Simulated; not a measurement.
# Li4Be2Si2O8Al, a composed functional: a self-consistent calculation at fixed positions

Program: an electronic-structure code (development build), plane waves with its own PAW datasets. The cell is a crystal's, with a point defect. It was generated, and needn't be a real material.

## Input

Lengths are in Å, energies in eV and positions fractional. Keys for the starting density, mixing and convergence are left out.

```yaml
crystal:
  lattice:
    - [4.930083, 0.095828, 0.047941]
    - [0.101356, 5.257054, 0.047971]
    - [0.025597, 0.058683, 6.531049]
  atoms:
    - { symbol: Li, position: [0.040578, 0.186858, 0.582512] }
    - { symbol: Li, position: [0.489281, 0.870519, 0.068326] }
    - { symbol: Li, position: [0.478423, 0.323792, 0.719171] }
    - { symbol: Li, position: [0.976844, 0.682627, 0.224052] }
    - { symbol: Be, position: [0.5153, 0.354021, 0.238148] }
    - { symbol: Be, position: [0.054201, 0.676544, 0.737001] }
    - { symbol: Si, position: [0.980854, 0.167471, 0.998132] }
    - { symbol: Si, position: [0.492692, 0.831598, 0.526166] }
    - { symbol: O, position: [0.330732, 0.161768, 0.034605] }
    - { symbol: O, position: [0.892634, 0.846225, 0.57427] }
    - { symbol: O, position: [0.414266, 0.135354, 0.432752] }
    - { symbol: O, position: [0.88103, 0.88219, 0.936764] }
    - { symbol: O, position: [0.368071, 0.67623, 0.222454] }
    - { symbol: O, position: [0.913697, 0.379092, 0.730728] }
    - { symbol: O, position: [0.84624, 0.320902, 0.195852] }
    - { symbol: O, position: [0.383741, 0.650512, 0.672943] }
    - { symbol: Al, position: [0.21706, 0.138411, 0.245444] }
kpoints:
  mp_grid: { grid: [4, 4, 3], shift: [0.5, 0.0, 0.5] }
magnetization:
  spin_polarized: false
scf:
  occupations: { method: fermi_dirac }
  lower_state_search: "off"
hamiltonian:
  pseudopotentials: { kind: paw }
  xc:
    exchange: { pbe: { weight: 1.0, kappa: 0.729, mu: 0.2456 } }
    correlation: pbe
basis:
  ecutwfc: 420
```

## Result

- Free energy: -7378.9578 eV per cell, -434.0563 eV per atom (its zero depends on the PAW datasets)
- Energy extrapolated to zero smearing: -7378.8982 eV per cell
- Valence electrons: 75
- k-points at the start of the run: 24
- Spin: not polarised

Electrons near each atom are the smooth valence density's integral over a sphere (radii in Å: Li 1.40, Be 1.31, Si 1.40, O 0.95, Al 1.40). The spheres may overlap, only waves up to 11 Å⁻¹ are summed, and the values aren't ionic charges.

| Atom | Electrons |
|---|---|
| Li 1 | 4.91 |
| Li 2 | 5.32 |
| Li 3 | 3.36 |
| Li 4 | 3.22 |
| Be 5 | 3.20 |
| Be 6 | 3.68 |
| Si 7 | 5.97 |
| Si 8 | 5.79 |
| O 9 | 6.04 |
| O 10 | 5.71 |
| O 11 | 5.99 |
| O 12 | 5.78 |
| O 13 | 5.70 |
| O 14 | 5.72 |
| O 15 | 5.87 |
| O 16 | 6.02 |
| Al 17 | 6.13 |

Long-wave Fourier components of the smooth valence density, as its integral over the cell times exp(-iG·r), in electrons:

| h k l | d, Å | Re | Im |
|---|---|---|---|
| 0 0 1 | 6.530 | 0.14 | -0.45 |
| 0 1 0 | 5.253 | 4.52 | -1.21 |
| 1 0 0 | 4.927 | 1.42 | -3.11 |
| 0 1 1 | 4.129 | -1.03 | -5.14 |
| 0 1 -1 | 4.058 | 4.85 | -0.97 |
| 1 0 1 | 3.958 | -1.09 | 7.27 |
| 1 0 -1 | 3.909 | 7.57 | -5.01 |
| 1 1 0 | 3.665 | 0.02 | -2.31 |
| 1 -1 0 | 3.527 | 0.28 | 1.33 |
| 0 0 2 | 3.265 | -3.05 | -14.0 |
| 1 1 1 | 3.227 | -4.12 | -0.76 |
| 1 1 -1 | 3.166 | 2.59 | -2.84 |
| 1 -1 -1 | 3.106 | 4.06 | -5.88 |
| 1 -1 1 | 3.100 | -2.58 | 5.89 |

This state isn't known to be the ground state.
